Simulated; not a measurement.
# FeO4C4H4, r2SCAN: a self-consistent calculation at fixed positions

Program: an electronic-structure code (development build), plane waves with its own PAW datasets. The cell is a known structure type with other elements put in, at an estimated volume. It was generated, and needn't be a real material.

## Input

Lengths are in Å, energies in eV and positions fractional. Keys for the starting density, mixing and convergence are left out.

```yaml
crystal:
  lattice:
    - [3.7699016, 2.97432064, 0.0]
    - [3.7699016, -2.97432064, 0.0]
    - [1.97331134, 0.0, -5.89418843]
  atoms:
    - { symbol: Fe, position: [0.9956, 0.0044, 0.0] }
    - { symbol: O, position: [0.8061, 0.2007, 0.7488] }
    - { symbol: O, position: [0.7993, 0.1939, 0.2512] }
    - { symbol: C, position: [0.392, 0.414, 0.5863] }
    - { symbol: C, position: [0.586, 0.608, 0.4137] }
    - { symbol: H, position: [0.231, 0.538, 0.6679] }
    - { symbol: H, position: [0.462, 0.769, 0.3321] }
    - { symbol: H, position: [0.299541, 0.301958, 0.50174] }
    - { symbol: H, position: [0.698042, 0.700459, 0.49826] }
    - { symbol: C, position: [0.5435, 0.1941, 0.7576] }
    - { symbol: C, position: [0.8059, 0.4565, 0.2424] }
    - { symbol: O, position: [0.4096, 0.0128, 0.9029] }
    - { symbol: O, position: [0.9872, 0.5904, 0.0971] }
kpoints:
  mp_grid: { grid: [4, 4, 3], shift: [0.0, 0.0, 0.0] }
magnetization:
  spin_polarized: false
scf:
  occupations: { method: cold, width: 0.1157 }
  lower_state_search: "off"
hamiltonian:
  pseudopotentials: { kind: paw }
  xc: r2scan
basis:
  ecutwfc: 500
```

## Result

- Free energy: -7825.9975 eV per cell, -601.9998 eV per atom (its zero depends on the PAW datasets)
- Energy extrapolated to zero smearing: -7825.9923 eV per cell
- Valence electrons: 60
- k-points at the start of the run: 17
- Spin: not polarised

Electrons near each atom are the smooth valence density's integral over a sphere (radii in Å: Fe 1.40, O 0.95, C 1.06, H 0.66). The spheres may overlap, only waves up to 11 Å⁻¹ are summed, and the values aren't ionic charges.

| Atom | Electrons |
|---|---|
| Fe 1 | 16.00 |
| O 2 | 6.01 |
| O 3 | 6.01 |
| C 4 | 4.90 |
| C 5 | 4.90 |
| H 6 | 1.04 |
| H 7 | 1.04 |
| H 8 | 0.91 |
| H 9 | 0.91 |
| C 10 | 5.69 |
| C 11 | 5.69 |
| O 12 | 6.01 |
| O 13 | 6.01 |

Long-wave Fourier components of the smooth valence density, as its integral over the cell times exp(-iG·r), in electrons:

| h k l | d, Å | Re | Im |
|---|---|---|---|
| 0 0 1 | 5.894 | 15.2 | 0.00 |
| 1 0 0 | 4.573 | 9.51 | 10.2 |
| 0 1 0 | 4.573 | 9.51 | -10.2 |
| 0 1 1 | 4.031 | 24.5 | 8.59 |
| 1 0 1 | 4.031 | 24.5 | -8.59 |
| 1 1 1 | 3.606 | -1.21 | 0.00 |
| 1 1 0 | 3.575 | 14.0 | 0.00 |
| 1 0 -1 | 3.303 | 11.5 | 6.15 |
| 0 1 -1 | 3.303 | 11.5 | -6.15 |
| 1 -1 0 | 2.974 | 0.48 | -0.65 |
| 0 0 2 | 2.947 | 4.30 | 0.00 |
| 1 0 2 | 2.744 | 7.45 | -18.5 |
| 0 1 2 | 2.744 | 7.45 | 18.5 |
| 1 1 2 | 2.741 | 7.84 | 0.00 |

This state isn't known to be the ground state.
